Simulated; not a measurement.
# ScB2Co3, PBE: a self-consistent calculation at fixed positions

Program: an electronic-structure code (development build), plane waves with its own PAW datasets. The cell is disordered. It was generated, and needn't be a real material.

## Input

Lengths are in Å, energies in eV and positions fractional. Keys for the starting density, mixing and convergence are left out.

```yaml
crystal:
  lattice:
    - [3.246087, -0.948843, -0.075003]
    - [0.908339, 4.288961, -0.173351]
    - [-0.021451, 0.178881, 4.378392]
  atoms:
    - { symbol: Sc, position: [0.202901, 0.168471, 0.732804] }
    - { symbol: B, position: [0.403998, 0.354021, 0.274869] }
    - { symbol: B, position: [0.358122, 0.681442, 0.830509] }
    - { symbol: Co, position: [0.457132, 0.887004, 0.242092] }
    - { symbol: Co, position: [0.899732, 0.534478, 0.083931] }
    - { symbol: Co, position: [0.835533, 0.632504, 0.58106] }
kpoints:
  mp_grid: { grid: [5, 4, 4], shift: [0.5, 0.0, 0.0] }
magnetization:
  spin_polarized: false
scf:
  occupations: { method: fermi_dirac }
  lower_state_search: "off"
hamiltonian:
  pseudopotentials: { kind: paw }
  xc: pbe
basis:
  ecutwfc: 420
```

## Result

- Free energy: -17825.6705 eV per cell, -2970.9451 eV per atom (its zero depends on the PAW datasets)
- Energy extrapolated to zero smearing: -17825.5726 eV per cell
- Valence electrons: 68
- k-points at the start of the run: 42
- Spin: not polarised

Electrons near each atom are the smooth valence density's integral over a sphere (radii in Å: Sc 1.40, B 1.15, Co 1.39). The spheres may overlap, only waves up to 11 Å⁻¹ are summed, and the values aren't ionic charges.

| Atom | Electrons |
|---|---|
| Sc 1 | 10.00 |
| B 2 | 2.94 |
| B 3 | 3.18 |
| Co 4 | 17.13 |
| Co 5 | 17.61 |
| Co 6 | 17.48 |

Long-wave Fourier components of the smooth valence density, as its integral over the cell times exp(-iG·r), in electrons:

| h k l | d, Å | Re | Im |
|---|---|---|---|
| 0 0 1 | 4.379 | 0.42 | -6.87 |
| 0 1 0 | 4.375 | -11.1 | 16.5 |
| 1 0 0 | 3.371 | 4.45 | 6.83 |
| 0 1 -1 | 3.100 | -11.7 | 0.15 |
| 0 1 1 | 3.090 | 5.09 | -8.22 |
| 1 -1 0 | 2.772 | -9.06 | -16.1 |
| 1 0 -1 | 2.722 | 1.00 | -14.4 |
| 1 0 1 | 2.623 | 2.99 | 8.59 |
| 1 1 0 | 2.579 | -31.1 | -19.8 |
| 1 -1 -1 | 2.374 | -16.2 | -16.0 |
| 1 -1 1 | 2.312 | -4.52 | 21.2 |
| 1 1 -1 | 2.253 | 6.59 | -5.04 |
| 1 1 1 | 2.192 | -4.51 | 0.87 |
| 0 0 2 | 2.189 | -5.26 | -18.9 |

This state isn't known to be the ground state.
